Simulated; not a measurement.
# Tb2O4, PBE +U: a self-consistent calculation at fixed positions

Program: an electronic-structure code (development build), plane waves with its own PAW datasets. The cell is a known structure type with other elements put in, at an estimated volume. It was generated, and needn't be a real material.

## Input

Lengths are in Å, energies in eV and positions fractional. Keys for the starting density, mixing and convergence are left out.

```yaml
crystal:
  lattice:
    - [2.63591841, 2.63591841, 0.0]
    - [-2.63591841, 2.63591841, 0.0]
    - [0.0, 0.0, 5.27183682]
  atoms:
    - { symbol: Tb, position: [0.0, 0.0, 0.0], spin: 7.0 }
    - { symbol: Tb, position: [0.5, 0.5, 0.5], spin: -7.0 }
    - { symbol: O, position: [0.5, 0.0, 0.25] }
    - { symbol: O, position: [0.0, 0.5, 0.75] }
    - { symbol: O, position: [0.5, 0.0, 0.75] }
    - { symbol: O, position: [0.0, 0.5, 0.25] }
kpoints:
  mp_grid: { grid: [5, 5, 4], shift: [0.5, 0.5, 0.0] }
magnetization:
  spin_polarized: true
scf:
  occupations: { method: gaussian, width: 0.0102 }
hamiltonian:
  pseudopotentials: { kind: paw }
  xc: pbe
  hubbard:
    projectors: all-electron-ortho-atomic
    sites: [{ species: Tb, l: f, u_eff: 3.12 }]
basis:
  ecutwfc: 420
```

## Result

- Free energy: -22163.5032 eV per cell, -3693.9172 eV per atom (its zero depends on the PAW datasets)
- Energy extrapolated to zero smearing: -22163.5032 eV per cell
- Valence electrons: 62
- k-points at the start of the run: 18
- Spin: collinear
- Total spin moment of the cell: about 0.0 μB

Electrons near each atom are the smooth valence density's integral over a sphere (radii in Å: Tb 1.40, O 0.95). The spheres may overlap, only waves up to 11 Å⁻¹ are summed, and the values aren't ionic charges. The spin moments are the program's own, from other spheres that don't overlap.

| Atom | Electrons | Spin moment, μB |
|---|---|---|
| Tb 1 | 16.87 | 6.34 |
| Tb 2 | 16.87 | -6.34 |
| O 3 | 5.71 | 0.00 |
| O 4 | 5.71 | 0.00 |
| O 5 | 5.71 | 0.00 |
| O 6 | 5.71 | 0.00 |

Long-wave Fourier components of the smooth valence density, as its integral over the cell times exp(-iG·r), in electrons:

| h k l | d, Å | Re | Im |
|---|---|---|---|
| 0 1 1 | 3.044 | 23.1 | 0.00 |
| 0 1 -1 | 3.044 | 23.1 | 0.00 |
| 1 0 1 | 3.044 | 23.1 | 0.00 |
| 1 0 -1 | 3.044 | 23.1 | 0.00 |
| 0 0 2 | 2.636 | 3.83 | 0.00 |
| 1 1 0 | 2.636 | 3.84 | 0.00 |
| 1 -1 0 | 2.636 | 3.84 | 0.00 |
| 0 2 0 | 1.864 | 24.4 | 0.00 |
| 1 1 2 | 1.864 | 24.4 | 0.00 |
| 1 1 -2 | 1.864 | 24.4 | 0.00 |
| 1 -1 2 | 1.864 | 24.4 | 0.00 |
| 1 -1 -2 | 1.864 | 24.4 | 0.00 |
| 2 0 0 | 1.864 | 24.4 | 0.00 |
| 0 1 3 | 1.589 | 10.1 | 0.00 |

This state isn't known to be the ground state. An open f shell has many self-consistent states, and a run often ends in a higher one.
